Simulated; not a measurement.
# Co2Se4, r2SCAN: a self-consistent calculation at fixed positions

Program: an electronic-structure code (development build), plane waves with its own PAW datasets. The cell is a known structure type with other elements put in, at an estimated volume. It was generated, and needn't be a real material.

## Input

Lengths are in Å, energies in eV and positions fractional. Keys for the starting density, mixing and convergence are left out.

```yaml
crystal:
  lattice:
    - [3.610101, 0.0, 0.0]
    - [0.0, 4.756334, 0.0]
    - [0.0, 0.0, 5.774019]
  atoms:
    - { symbol: Co, position: [0.0, 0.0, 0.0] }
    - { symbol: Co, position: [0.5, 0.5, 0.5] }
    - { symbol: Se, position: [0.0, 0.203, 0.375] }
    - { symbol: Se, position: [0.5, 0.297, 0.875] }
    - { symbol: Se, position: [0.0, 0.797, 0.625] }
    - { symbol: Se, position: [0.5, 0.703, 0.125] }
kpoints:
  mp_grid: { grid: [5, 4, 3], shift: [0.0, 0.5, 0.0] }
magnetization:
  spin_polarized: false
scf:
  occupations: { method: fermi_dirac }
  lower_state_search: "off"
hamiltonian:
  pseudopotentials: { kind: paw }
  xc: r2scan
basis:
  ecutwfc: 500
```

## Result

- Free energy: -32177.1236 eV per cell, -5362.8539 eV per atom (its zero depends on the PAW datasets)
- Energy extrapolated to zero smearing: -32177.0540 eV per cell
- Valence electrons: 98
- k-points at the start of the run: 12
- Spin: not polarised

Electrons near each atom are the smooth valence density's integral over a sphere (radii in Å: Co 1.39, Se 1.40). The spheres may overlap, only waves up to 11 Å⁻¹ are summed, and the values aren't ionic charges.

| Atom | Electrons |
|---|---|
| Co 1 | 17.04 |
| Co 2 | 17.04 |
| Se 3 | 15.19 |
| Se 4 | 15.19 |
| Se 5 | 15.19 |
| Se 6 | 15.19 |

Long-wave Fourier components of the smooth valence density, as its integral over the cell times exp(-iG·r), in electrons:

| h k l | d, Å | Re | Im |
|---|---|---|---|
| 0 1 1 | 3.671 | 17.7 | 0.00 |
| 0 1 -1 | 3.671 | 17.7 | 0.00 |
| 1 0 1 | 3.061 | -5.47 | 0.00 |
| 1 0 -1 | 3.061 | -5.47 | 0.00 |
| 0 0 2 | 2.887 | 24.8 | 0.00 |
| 1 1 0 | 2.876 | 37.0 | 0.00 |
| 1 -1 0 | 2.876 | 37.0 | 0.00 |
| 1 1 1 | 2.574 | -26.3 | 0.00 |
| 1 1 -1 | 2.574 | 26.3 | 0.00 |
| 1 -1 1 | 2.574 | 26.3 | 0.00 |
| 1 -1 -1 | 2.574 | -26.3 | 0.00 |
| 0 1 2 | 2.468 | 36.1 | 0.00 |
| 0 1 -2 | 2.468 | -36.1 | 0.00 |
| 0 2 0 | 2.378 | -8.62 | 0.00 |

This state isn't known to be the ground state.
